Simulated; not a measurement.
# Sn8Zn8Ba4Si, a composed functional: a self-consistent calculation at fixed positions

Program: an electronic-structure code (development build), plane waves with its own PAW datasets. The cell is a crystal's, with a point defect. It was generated, and needn't be a real material.

## Input

Lengths are in Å, energies in eV and positions fractional. Keys for the starting density, mixing and convergence are left out.

```yaml
crystal:
  lattice:
    - [9.440328, 0.066632, -0.040938]
    - [0.033316, 4.64698, 0.007709]
    - [4.670715, 0.051938, 11.483847]
  atoms:
    - { symbol: Sn, position: [0.052812, 0.494671, 0.86011] }
    - { symbol: Sn, position: [0.57412, 0.515651, 0.875259] }
    - { symbol: Sn, position: [0.191478, 0.925332, 0.140268] }
    - { symbol: Sn, position: [0.678657, 0.989708, 0.141562] }
    - { symbol: Zn, position: [0.180472, 0.559116, 0.627823] }
    - { symbol: Zn, position: [0.674523, 0.490239, 0.637071] }
    - { symbol: Zn, position: [0.064412, 0.979641, 0.368805] }
    - { symbol: Zn, position: [0.586223, 0.98875, 0.382367] }
    - { symbol: Ba, position: [0.372052, 0.517841, 0.250683] }
    - { symbol: Ba, position: [0.868193, 0.498021, 0.257991] }
    - { symbol: Ba, position: [0.383398, 0.959409, 0.754473] }
    - { symbol: Ba, position: [0.873784, 0.965589, 0.758412] }
    - { symbol: Sn, position: [0.255549, 0.009203, 0.489071] }
    - { symbol: Sn, position: [0.752434, 0.975029, 0.497233] }
    - { symbol: Sn, position: [0.000216, 0.48324, 0.484025] }
    - { symbol: Sn, position: [0.496307, 0.499439, 0.50371] }
    - { symbol: Zn, position: [0.995882, 0.014184, 0.006513] }
    - { symbol: Zn, position: [0.489375, 0.994673, 0.99943] }
    - { symbol: Zn, position: [0.251477, 0.514488, 0.99216] }
    - { symbol: Zn, position: [0.761043, 0.515737, 0.99121] }
    - { symbol: Si, position: [0.693897, 0.053715, 0.973315] }
kpoints:
  mp_grid: { grid: [2, 4, 2], shift: [0.0, 0.0, 0.0] }
magnetization:
  spin_polarized: false
scf:
  occupations: { method: fermi_dirac }
  lower_state_search: "off"
hamiltonian:
  pseudopotentials: { kind: paw }
  xc: { exchange: b88, correlation: none }
basis:
  ecutwfc: 420
```

## Result

- Free energy: -98257.4120 eV per cell, -4678.9244 eV per atom (its zero depends on the PAW datasets)
- Energy extrapolated to zero smearing: -98257.3228 eV per cell
- Valence electrons: 252
- k-points at the start of the run: 12
- Spin: not polarised

Electrons near each atom are the smooth valence density's integral over a sphere (radii in Å: Sn 1.40, Zn 1.40, Ba 1.40, Si 1.40). The spheres may overlap, only waves up to 11 Å⁻¹ are summed, and the values aren't ionic charges.

| Atom | Electrons |
|---|---|
| Sn 1 | 12.41 |
| Sn 2 | 12.44 |
| Sn 3 | 12.45 |
| Sn 4 | 12.75 |
| Zn 5 | 11.29 |
| Zn 6 | 11.27 |
| Zn 7 | 11.42 |
| Zn 8 | 11.43 |
| Ba 9 | 7.44 |
| Ba 10 | 7.41 |
| Ba 11 | 7.38 |
| Ba 12 | 7.55 |
| Sn 13 | 12.34 |
| Sn 14 | 12.40 |
| Sn 15 | 12.33 |
| Sn 16 | 12.36 |
| Zn 17 | 11.14 |
| Zn 18 | 11.86 |
| Zn 19 | 11.18 |
| Zn 20 | 11.55 |
| Si 21 | 4.82 |

Long-wave Fourier components of the smooth valence density, as its integral over the cell times exp(-iG·r), in electrons:

| h k l | d, Å | Re | Im |
|---|---|---|---|
| 0 0 1 | 11.504 | -0.24 | -0.91 |
| 1 0 0 | 8.760 | -1.10 | 5.33 |
| 1 0 1 | 8.707 | -3.32 | 1.23 |
| 1 0 -1 | 5.978 | 1.20 | 4.51 |
| 1 0 2 | 5.927 | -7.42 | 6.51 |
| 0 0 2 | 5.752 | 55.1 | 8.50 |
| 2 0 1 | 4.720 | -1.37 | 7.32 |
| 0 1 0 | 4.647 | 1.51 | 15.3 |
| 2 0 0 | 4.380 | -2.42 | -36.0 |
| 2 0 2 | 4.353 | -0.28 | 35.0 |
| 0 1 1 | 4.314 | 1.16 | -36.7 |
| 0 1 -1 | 4.303 | -0.46 | 39.2 |
| 1 0 -2 | 4.151 | 0.69 | -2.63 |
| 1 1 0 | 4.125 | 4.00 | 2.10 |

This state isn't known to be the ground state.
